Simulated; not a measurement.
# Re2In4S8, r2SCAN: a self-consistent calculation at fixed positions

Program: an electronic-structure code (development build), plane waves with its own PAW datasets. The cell is a crystal's, with a point defect. It was generated, and needn't be a real material.

## Input

Lengths are in Å, energies in eV and positions fractional. Keys for the starting density, mixing and convergence are left out.

```yaml
crystal:
  lattice:
    - [0.16471, 5.442805, 5.03584]
    - [5.58619, -0.06392, 5.264471]
    - [5.432656, 5.517902, 0.089614]
  atoms:
    - { symbol: Re, position: [0.955947, 0.009465, 0.028798] }
    - { symbol: Re, position: [0.252273, 0.242946, 0.304766] }
    - { symbol: In, position: [0.630201, 0.595356, 0.648225] }
    - { symbol: In, position: [0.066568, 0.645127, 0.622017] }
    - { symbol: S, position: [0.648993, 0.571416, 0.164995] }
    - { symbol: In, position: [0.618697, 0.164287, 0.585259] }
    - { symbol: S, position: [0.378501, 0.395712, 0.382997] }
    - { symbol: S, position: [0.379693, 0.909208, 0.875581] }
    - { symbol: S, position: [0.428862, 0.37445, 0.803562] }
    - { symbol: S, position: [0.83032, 0.371701, 0.899107] }
    - { symbol: In, position: [0.862946, 0.352341, 0.407326] }
    - { symbol: S, position: [0.860134, 0.88644, 0.874529] }
    - { symbol: S, position: [0.409047, 0.835044, 0.392647] }
    - { symbol: S, position: [0.867186, 0.847018, 0.401742] }
kpoints:
  mp_grid: { grid: [3, 3, 3], shift: [0.5, 0.5, 0.5] }
magnetization:
  spin_polarized: false
scf:
  occupations: { method: gaussian, width: 0.1062 }
  lower_state_search: "off"
hamiltonian:
  pseudopotentials: { kind: paw }
  xc: r2scan
basis:
  ecutwfc: 500
```

## Result

- Free energy: -51447.7362 eV per cell, -3674.8383 eV per atom (its zero depends on the PAW datasets)
- Energy extrapolated to zero smearing: -51447.7115 eV per cell
- Valence electrons: 130
- k-points at the start of the run: 14
- Spin: not polarised

Electrons near each atom are the smooth valence density's integral over a sphere (radii in Å: Re 1.40, In 1.40, S 1.32). The spheres may overlap, only waves up to 11 Å⁻¹ are summed, and the values aren't ionic charges.

| Atom | Electrons |
|---|---|
| Re 1 | 13.53 |
| Re 2 | 13.54 |
| In 3 | 11.75 |
| In 4 | 11.48 |
| S 5 | 5.25 |
| In 6 | 11.92 |
| S 7 | 5.61 |
| S 8 | 5.24 |
| S 9 | 5.53 |
| S 10 | 5.45 |
| In 11 | 12.16 |
| S 12 | 5.28 |
| S 13 | 5.22 |
| S 14 | 5.61 |

Long-wave Fourier components of the smooth valence density, as its integral over the cell times exp(-iG·r), in electrons:

| h k l | d, Å | Re | Im |
|---|---|---|---|
| 0 1 0 | 6.343 | -5.55 | -10.8 |
| 1 1 1 | 6.240 | 1.89 | 3.12 |
| 0 0 1 | 6.093 | -21.5 | 2.90 |
| 1 0 0 | 5.978 | 3.94 | 14.1 |
| 1 0 1 | 5.511 | -1.18 | -7.41 |
| 0 1 1 | 5.420 | 4.02 | 1.29 |
| 1 1 0 | 5.097 | 5.49 | 1.88 |
| 1 1 2 | 3.870 | 28.8 | -4.37 |
| 1 -1 0 | 3.858 | 9.70 | -7.62 |
| 1 2 1 | 3.830 | 19.8 | 0.37 |
| 0 1 -1 | 3.792 | 31.3 | 9.23 |
| 2 1 1 | 3.694 | 9.28 | -4.51 |
| 1 0 -1 | 3.606 | 18.9 | 4.18 |
| 1 -1 1 | 3.336 | 23.5 | -5.76 |

This state isn't known to be the ground state.
